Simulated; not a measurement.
# HgCs, a composed functional: a self-consistent calculation at fixed positions

Program: an electronic-structure code (development build), plane waves with its own PAW datasets. The cell is a known structure type with other elements put in, then strained and with its atoms displaced. It was generated, and needn't be a real material.

## Input

Lengths are in Å, energies in eV and positions fractional. Keys for the starting density, mixing and convergence are left out.

```yaml
crystal:
  lattice:
    - [0.091369, 3.539685, 3.355749]
    - [3.695246, 0.023032, 3.424086]
    - [3.732814, 3.64559, -0.014536]
  atoms:
    - { symbol: Hg, position: [0.99743, 0.989144, 0.012437] }
    - { symbol: Cs, position: [0.252163, 0.256516, 0.254133] }
kpoints:
  mp_grid: { grid: [5, 5, 4], shift: [0.5, 0.5, 0.0] }
magnetization:
  spin_polarized: false
scf:
  occupations: { method: fermi_dirac }
  lower_state_search: "off"
hamiltonian:
  pseudopotentials: { kind: paw }
  xc:
    exchange: { pbe: { weight: 1.0, kappa: 0.666, mu: 0.2557 } }
    correlation: { pbe: { weight: 1.0, beta: 0.0383 } }
basis:
  ecutwfc: 420
```

## Result

- Free energy: -19602.0170 eV per cell, -9801.0085 eV per atom (its zero depends on the PAW datasets)
- Energy extrapolated to zero smearing: -19601.9788 eV per cell
- Valence electrons: 29
- k-points at the start of the run: 51
- Spin: not polarised

Electrons near each atom are the smooth valence density's integral over a sphere (radii in Å: Hg 1.40, Cs 1.40). The spheres may overlap, only waves up to 11 Å⁻¹ are summed, and the values aren't ionic charges.

| Atom | Electrons |
|---|---|
| Hg 1 | 18.66 |
| Cs 2 | 6.76 |

Long-wave Fourier components of the smooth valence density, as its integral over the cell times exp(-iG·r), in electrons:

| h k l | d, Å | Re | Im |
|---|---|---|---|
| 0 0 1 | 4.150 | 15.3 | -6.02 |
| 1 1 1 | 4.124 | 15.8 | 4.86 |
| 0 1 0 | 4.099 | 15.2 | -3.70 |
| 1 0 0 | 3.991 | 15.1 | -4.36 |
| 0 1 1 | 3.666 | 10.3 | 0.14 |
| 1 0 1 | 3.579 | 10.1 | -0.72 |
| 1 1 0 | 3.396 | 9.93 | 1.37 |
| 1 1 2 | 2.608 | 13.1 | -1.02 |
| 1 -1 0 | 2.516 | 12.5 | -0.49 |
| 1 2 1 | 2.511 | 12.4 | 0.55 |
| 0 1 -1 | 2.494 | 12.2 | 1.50 |
| 1 0 -1 | 2.472 | 12.1 | 1.00 |
| 2 1 1 | 2.434 | 11.9 | 0.07 |
| 1 2 2 | 2.216 | 8.86 | -1.18 |

This state isn't known to be the ground state.
